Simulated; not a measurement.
# Cu2Bi2Ba2, r2SCAN: a self-consistent calculation at fixed positions

Program: an electronic-structure code (development build), plane waves with its own PAW datasets. The cell is strained, with displaced atoms. It was generated, and needn't be a real material.

## Input

Lengths are in Å, energies in eV and positions fractional. Keys for the starting density, mixing and convergence are left out.

```yaml
crystal:
  lattice:
    - [4.625729, 0.008243, 0.02983]
    - [-2.305726, 4.02844, -0.018367]
    - [0.059571, -0.007961, 9.266498]
  atoms:
    - { symbol: Cu, position: [0.340063, 0.698361, 0.744033] }
    - { symbol: Cu, position: [0.753376, 0.366471, 0.257562] }
    - { symbol: Bi, position: [0.297107, 0.618909, 0.249994] }
    - { symbol: Bi, position: [0.62641, 0.26576, 0.733494] }
    - { symbol: Ba, position: [0.984111, 0.019758, 0.971325] }
    - { symbol: Ba, position: [0.987259, 0.985727, 0.524488] }
kpoints:
  mp_grid: { grid: [5, 5, 2], shift: [0.5, 0.0, 0.0] }
magnetization:
  spin_polarized: false
scf:
  occupations: { method: fermi_dirac }
  lower_state_search: "off"
hamiltonian:
  pseudopotentials: { kind: paw }
  xc: r2scan
basis:
  ecutwfc: 500
```

## Result

- Free energy: -50015.2976 eV per cell, -8335.8829 eV per atom (its zero depends on the PAW datasets)
- Energy extrapolated to zero smearing: -50015.2744 eV per cell
- Valence electrons: 88
- k-points at the start of the run: 26
- Spin: not polarised

Electrons near each atom are the smooth valence density's integral over a sphere (radii in Å: Cu 1.40, Bi 1.40, Ba 1.40). The spheres may overlap, only waves up to 11 Å⁻¹ are summed, and the values aren't ionic charges.

| Atom | Electrons |
|---|---|
| Cu 1 | 18.66 |
| Cu 2 | 18.71 |
| Bi 3 | 13.15 |
| Bi 4 | 13.21 |
| Ba 5 | 7.36 |
| Ba 6 | 7.41 |

Long-wave Fourier components of the smooth valence density, as the integral over the cell of the density times exp(-iG·r), in electrons:

| h k l | d, Å | Re | Im |
|---|---|---|---|
| 0 0 1 | 9.266 | -3.06 | 2.76 |
| 0 0 2 | 4.633 | -44.5 | -1.69 |
| 0 1 0 | 4.032 | -14.3 | -0.16 |
| 1 0 0 | 4.019 | -8.24 | 0.98 |
| 1 -1 0 | 4.006 | -23.4 | 4.49 |
| 1 0 1 | 3.701 | 13.8 | -12.1 |
| 0 1 -1 | 3.700 | 11.2 | -13.2 |
| 0 1 1 | 3.695 | -9.75 | 13.3 |
| 1 -1 1 | 3.693 | -5.18 | 3.50 |
| 1 0 -1 | 3.673 | -11.9 | 10.3 |
| 1 -1 -1 | 3.661 | 8.11 | 0.26 |
| 0 0 3 | 3.089 | 6.08 | 3.75 |
| 1 0 2 | 3.051 | 20.8 | 2.36 |
| 1 -1 2 | 3.049 | 35.6 | -1.52 |

This state isn't known to be the ground state.
